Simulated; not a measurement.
# Au3Ni, r2SCAN: a self-consistent calculation at fixed positions

Program: an electronic-structure code (development build), plane waves with its own PAW datasets. The cell is a known structure type with other elements put in, then strained and with its atoms displaced. It was generated, and needn't be a real material.

## Input

Lengths are in Å, energies in eV and positions fractional. Keys for the starting density, mixing and convergence are left out.

```yaml
crystal:
  lattice:
    - [4.043922, -0.011952, 0.00522]
    - [-0.011952, 4.007748, 0.004971]
    - [0.00522, 0.004971, 4.030897]
  atoms:
    - { symbol: Au, position: [0.045961, 0.541448, 0.518299] }
    - { symbol: Au, position: [0.499849, 0.041896, 0.517309] }
    - { symbol: Au, position: [0.509063, 0.554364, 0.999726] }
    - { symbol: Ni, position: [0.953598, 0.03025, 0.063427] }
kpoints:
  mp_grid: { grid: [5, 5, 5], shift: [0.5, 0.5, 0.0] }
magnetization:
  spin_polarized: false
scf:
  occupations: { method: fermi_dirac }
  lower_state_search: "off"
hamiltonian:
  pseudopotentials: { kind: paw }
  xc: r2scan
basis:
  ecutwfc: 500
```

## Result

- Free energy: -45335.0819 eV per cell, -11333.7705 eV per atom (its zero depends on the PAW datasets)
- Energy extrapolated to zero smearing: -45335.0280 eV per cell
- Valence electrons: 75
- k-points at the start of the run: 63
- Spin: not polarised

Electrons near each atom are the smooth valence density's integral over a sphere (radii in Å: Au 1.40, Ni 1.38). The spheres may overlap, only waves up to 11 Å⁻¹ are summed, and the values aren't ionic charges.

| Atom | Electrons |
|---|---|
| Au 1 | 17.93 |
| Au 2 | 17.95 |
| Au 3 | 17.93 |
| Ni 4 | 17.37 |

Long-wave Fourier components of the smooth valence density, as its integral over the cell times exp(-iG·r), in electrons:

| h k l | d, Å | Re | Im |
|---|---|---|---|
| 1 0 0 | 4.044 | -0.33 | 1.11 |
| 0 0 1 | 4.031 | -0.12 | -2.70 |
| 0 1 0 | 4.008 | 1.46 | 1.89 |
| 1 0 1 | 2.859 | 2.86 | 2.41 |
| 1 -1 0 | 2.855 | 0.51 | 6.71 |
| 1 0 -1 | 2.851 | -0.84 | 12.3 |
| 0 1 1 | 2.846 | 0.49 | -3.69 |
| 0 1 -1 | 2.838 | 2.49 | 6.62 |
| 1 1 0 | 2.838 | 3.19 | 5.75 |
| 1 -1 1 | 2.330 | 37.8 | 3.60 |
| 1 -1 -1 | 2.330 | 33.2 | 15.6 |
| 1 1 1 | 2.325 | 34.7 | -15.5 |
| 1 1 -1 | 2.317 | 35.1 | -2.86 |
| 2 0 0 | 2.022 | 29.3 | 1.13 |

This state isn't known to be the ground state.
